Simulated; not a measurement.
# Ti2Ge2Sm2, PBEsol: a self-consistent calculation at fixed positions

Program: an electronic-structure code (development build), plane waves with its own PAW datasets. The cell is strained, with displaced atoms. It was generated, and needn't be a real material.

## Input

Lengths are in Å, energies in eV and positions fractional. Keys for the starting density, mixing and convergence are left out.

```yaml
crystal:
  lattice:
    - [-0.014883, 4.119382, -0.004515]
    - [4.099413, -0.014883, 0.003248]
    - [2.036092, 2.060828, -7.858564]
  atoms:
    - { symbol: Ti, position: [0.495318, 0.979603, 0.975631] }
    - { symbol: Ti, position: [0.946898, 0.434651, 0.99472] }
    - { symbol: Ge, position: [0.180027, 0.19927, 0.720122] }
    - { symbol: Ge, position: [0.938713, 0.807727, 0.278365] }
    - { symbol: Sm, position: [0.346449, 0.291148, 0.35778] }
    - { symbol: Sm, position: [0.739587, 0.681248, 0.628284] }
kpoints:
  mp_grid: { grid: [5, 5, 3], shift: [0.5, 0.0, 0.5] }
magnetization:
  spin_polarized: false
scf:
  occupations: { method: fermi_dirac, width: 0.0138 }
  lower_state_search: "off"
hamiltonian:
  pseudopotentials: { kind: paw }
  xc: pbesol
basis:
  ecutwfc: 420
```

## Result

- Free energy: -29736.8777 eV per cell, -4956.1463 eV per atom (its zero depends on the PAW datasets)
- Energy extrapolated to zero smearing: -29736.8513 eV per cell
- Valence electrons: 84
- k-points at the start of the run: 38
- Spin: not polarised

Electrons near each atom are the smooth valence density's integral over a sphere (radii in Å: Ti 1.40, Ge 1.40, Sm 1.40). The spheres may overlap, only waves up to 11 Å⁻¹ are summed, and the values aren't ionic charges.

| Atom | Electrons |
|---|---|
| Ti 1 | 10.70 |
| Ti 2 | 10.74 |
| Ge 3 | 13.12 |
| Ge 4 | 13.06 |
| Sm 5 | 13.77 |
| Sm 6 | 13.81 |

Long-wave Fourier components of the smooth valence density, as its integral over the cell times exp(-iG·r), in electrons:

| h k l | d, Å | Re | Im |
|---|---|---|---|
| 0 0 1 | 7.858 | -1.85 | 1.19 |
| 1 0 1 | 3.987 | 0.34 | -0.41 |
| 1 0 0 | 3.983 | 7.69 | -1.39 |
| 0 1 0 | 3.968 | 0.67 | -3.24 |
| 0 1 1 | 3.965 | 9.44 | -3.13 |
| 0 0 2 | 3.929 | -6.52 | 2.82 |
| 1 0 2 | 3.241 | 0.12 | 3.85 |
| 1 0 -1 | 3.235 | 0.79 | 3.98 |
| 0 1 -1 | 3.231 | -2.28 | -1.77 |
| 0 1 2 | 3.226 | 4.77 | 2.98 |
| 1 -1 0 | 2.916 | 17.6 | -10.5 |
| 1 1 1 | 2.895 | 21.7 | -16.4 |
| 1 -1 1 | 2.736 | -33.6 | 6.86 |
| 1 -1 -1 | 2.732 | -17.8 | 4.64 |

This state isn't known to be the ground state.
